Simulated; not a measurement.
# PdMn3NCaTiO3, a composed functional: a self-consistent calculation at fixed positions

Program: an electronic-structure code (development build), plane waves with its own PAW datasets. The cell is a stack of two films. It was generated, and needn't be a real material.

## Input

Lengths are in Å, energies in eV and positions fractional. Keys for the starting density, mixing and convergence are left out.

```yaml
crystal:
  lattice:
    - [3.800842, 0.039161, 0.048815]
    - [0.047079, 4.634937, 0.080154]
    - [0.090202, 0.1232, 7.200269]
  atoms:
    - { symbol: Pd, position: [0.700359, 0.278325, 0.128525] }
    - { symbol: Mn, position: [0.309678, 0.327814, 0.354757] }
    - { symbol: Mn, position: [0.276799, 0.75602, 0.162565] }
    - { symbol: Mn, position: [0.764182, 0.755821, 0.363941] }
    - { symbol: "N", position: [0.261631, 0.784307, 0.380087] }
    - { symbol: Ca, position: [0.716357, 0.079692, 0.688738] }
    - { symbol: Ti, position: [0.242743, 0.568961, 0.649327] }
    - { symbol: O, position: [0.199751, 0.842879, 0.853743] }
    - { symbol: O, position: [0.699387, 0.568279, 0.651491] }
    - { symbol: O, position: [0.188727, 0.358458, 0.867554] }
kpoints:
  mp_grid: { grid: [5, 4, 3], shift: [0.0, 0.5, 0.5] }
magnetization:
  spin_polarized: false
scf:
  occupations: { method: gaussian, width: 0.2764 }
  lower_state_search: "off"
hamiltonian:
  pseudopotentials: { kind: paw }
  xc: { exchange: r2scan, correlation: pbesol }
basis:
  ecutwfc: 500
```

## Result

- Free energy: -25143.2816 eV per cell, -2514.3282 eV per atom (its zero depends on the PAW datasets)
- Energy extrapolated to zero smearing: -25143.0851 eV per cell
- Valence electrons: 108
- k-points at the start of the run: 30
- Spin: not polarised

Electrons near each atom are the smooth valence density's integral over a sphere (radii in Å: Pd 1.40, Mn 1.40, N 1.02, Ca 1.40, Ti 1.40, O 0.95). The spheres may overlap, only waves up to 11 Å⁻¹ are summed, and the values aren't ionic charges.

| Atom | Electrons |
|---|---|
| Pd 1 | 17.27 |
| Mn 2 | 14.86 |
| Mn 3 | 15.56 |
| Mn 4 | 15.22 |
| N 5 | 5.45 |
| Ca 6 | 8.63 |
| Ti 7 | 12.46 |
| O 8 | 5.63 |
| O 9 | 5.89 |
| O 10 | 5.62 |

Long-wave Fourier components of the smooth valence density, as its integral over the cell times exp(-iG·r), in electrons:

| h k l | d, Å | Re | Im |
|---|---|---|---|
| 0 0 1 | 7.195 | -7.89 | -18.3 |
| 0 1 0 | 4.632 | -14.0 | 6.44 |
| 0 1 1 | 3.957 | 7.28 | -9.33 |
| 0 1 -1 | 3.836 | 4.15 | -9.71 |
| 1 0 0 | 3.799 | -8.84 | -8.32 |
| 0 0 2 | 3.598 | -20.9 | -4.25 |
| 1 0 1 | 3.395 | 2.89 | 5.86 |
| 1 0 -1 | 3.326 | 0.55 | -9.05 |
| 1 1 0 | 2.967 | 11.6 | 15.4 |
| 1 -1 0 | 2.909 | -7.33 | 3.76 |
| 0 1 2 | 2.889 | -3.68 | 0.80 |
| 0 1 -2 | 2.796 | 4.63 | -7.48 |
| 1 1 1 | 2.783 | 17.9 | -10.3 |
| 1 1 -1 | 2.704 | 18.6 | -5.42 |

This state isn't known to be the ground state.
